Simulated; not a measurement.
# NaBiCs2Cl6, a composed functional: a self-consistent calculation at fixed positions

Program: an electronic-structure code (development build), plane waves with its own PAW datasets. The cell matches entry 4002957 of the Crystallography Open Database, at 1.048 times its volume per atom.

## Input

Lengths are in Å, energies in eV and positions fractional. Keys for the starting density, mixing and convergence are left out.

```yaml
crystal:
  lattice:
    - [0.0, 5.507627, 5.507627]
    - [5.507627, 0.0, 5.507627]
    - [5.507627, 5.507627, 0.0]
  atoms:
    - { symbol: Na, position: [0.0, 0.0, 0.0] }
    - { symbol: Bi, position: [0.5, 0.5, 0.5] }
    - { symbol: Cs, position: [0.25, 0.25, 0.25] }
    - { symbol: Cs, position: [0.75, 0.75, 0.75] }
    - { symbol: Cl, position: [0.7477, 0.2523, 0.2523] }
    - { symbol: Cl, position: [0.2523, 0.7477, 0.2523] }
    - { symbol: Cl, position: [0.2523, 0.7477, 0.7477] }
    - { symbol: Cl, position: [0.7477, 0.2523, 0.7477] }
    - { symbol: Cl, position: [0.2523, 0.2523, 0.7477] }
    - { symbol: Cl, position: [0.7477, 0.7477, 0.2523] }
kpoints:
  mp_grid: { grid: [2, 2, 2], shift: [0, 0, 0] }
magnetization:
  spin_polarized: false
scf:
  occupations: { method: fermi_dirac }
hamiltonian:
  pseudopotentials: { kind: paw }
  xc:
    exchange: pbe
    correlation: pbe
    exx: { coeff: 0.297, omega: 0.202 }
basis:
  ecutwfc: 420
```

## Result

The hybrid ran on the mesh above. Its free energy and density were then corrected to a 3×3×3 mesh, by adding the change that a PBE run showed between the two meshes.

- Free energy: -31739.2235 eV per cell, -3173.9224 eV per atom (its zero depends on the PAW datasets)
- Valence electrons: 84
- k-points at the start of the run: 3
- Spin: not polarised

Electrons near each atom are the smooth valence density's integral over a sphere (radii in Å: Na 1.40, Bi 1.40, Cs 1.40, Cl 1.28). The spheres may overlap, only waves up to 11 Å⁻¹ are summed, and the values aren't ionic charges.

| Atom | Electrons |
|---|---|
| Na 1 | 8.25 |
| Bi 2 | 12.48 |
| Cs 3 | 6.67 |
| Cs 4 | 6.67 |
| Cl 5 | 6.23 |
| Cl 6 | 6.23 |
| Cl 7 | 6.23 |
| Cl 8 | 6.23 |
| Cl 9 | 6.23 |
| Cl 10 | 6.23 |

Long-wave Fourier components of the smooth valence density, as its integral over the cell times exp(-iG·r), in electrons:

| h k l | d, Å | Re | Im |
|---|---|---|---|
| 0 1 0 | 6.360 | -4.82 | 0.00 |
| 1 0 0 | 6.360 | -4.82 | 0.00 |
| 0 0 1 | 6.360 | -4.82 | 0.00 |
| 1 1 1 | 6.360 | -4.82 | 0.00 |
| 0 1 1 | 5.508 | 18.9 | 0.00 |
| 1 0 1 | 5.508 | 18.9 | 0.00 |
| 1 1 0 | 5.508 | 18.9 | 0.00 |
| 0 1 -1 | 3.894 | 16.4 | 0.00 |
| 1 0 -1 | 3.894 | 16.4 | 0.00 |
| 1 1 2 | 3.894 | 16.4 | 0.00 |
| 1 2 1 | 3.894 | 16.4 | 0.00 |
| 1 -1 0 | 3.894 | 16.4 | 0.00 |
| 2 1 1 | 3.894 | 16.4 | 0.00 |
| 0 2 1 | 3.321 | -1.56 | 0.00 |

This state isn't known to be the ground state.
